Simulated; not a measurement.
# HPb, a composed functional: a self-consistent calculation at fixed positions

Program: an electronic-structure code (development build), plane waves with its own PAW datasets. The cell is a known structure type with other elements put in, then strained and with its atoms displaced. It was generated, and needn't be a real material.

## Input

Lengths are in Å, energies in eV and positions fractional. Keys for the starting density, mixing and convergence are left out.

```yaml
crystal:
  lattice:
    - [3.309872, -0.013241, 0.002497]
    - [-0.013241, 3.351737, 0.002292]
    - [0.002497, 0.002292, 3.3267]
  atoms:
    - { symbol: H, position: [0.927262, 0.99766, 0.007765] }
    - { symbol: Pb, position: [0.508699, 0.489734, 0.48701] }
kpoints:
  mp_grid: { grid: [5, 5, 5], shift: [0.5, 0.0, 0.5] }
magnetization:
  spin_polarized: false
scf:
  occupations: { method: fermi_dirac }
  lower_state_search: "off"
hamiltonian:
  pseudopotentials: { kind: paw }
  xc: { exchange: r2scan, correlation: pbe }
basis:
  ecutwfc: 500
```

## Result

- Free energy: -11933.7234 eV per cell, -5966.8617 eV per atom (its zero depends on the PAW datasets)
- Energy extrapolated to zero smearing: -11933.7061 eV per cell
- Valence electrons: 15
- k-points at the start of the run: 63
- Spin: not polarised

Electrons near each atom are the smooth valence density's integral over a sphere (radii in Å: H 0.66, Pb 1.40). The spheres may overlap, only waves up to 11 Å⁻¹ are summed, and the values aren't ionic charges.

| Atom | Electrons |
|---|---|
| H 1 | 0.54 |
| Pb 2 | 11.88 |

Long-wave Fourier components of the smooth valence density, as its integral over the cell times exp(-iG·r), in electrons:

| h k l | d, Å | Re | Im |
|---|---|---|---|
| 0 1 0 | 3.352 | -7.48 | -0.52 |
| 0 0 1 | 3.327 | -7.40 | -0.70 |
| 1 0 0 | 3.310 | -7.46 | 0.78 |
| 1 -1 0 | 2.365 | 6.04 | -0.42 |
| 0 1 1 | 2.363 | 6.07 | 0.79 |
| 0 1 -1 | 2.360 | 6.12 | -0.06 |
| 1 0 1 | 2.348 | 6.03 | 0.37 |
| 1 1 0 | 2.346 | 6.01 | 0.31 |
| 1 0 -1 | 2.345 | 5.94 | -0.47 |
| 1 -1 1 | 1.927 | -3.69 | 0.29 |
| 1 -1 -1 | 1.927 | -3.63 | 0.97 |
| 1 1 1 | 1.919 | -3.65 | -0.22 |
| 1 1 -1 | 1.915 | -3.67 | 0.46 |
| 0 2 0 | 1.676 | 3.28 | 0.40 |

This state isn't known to be the ground state.
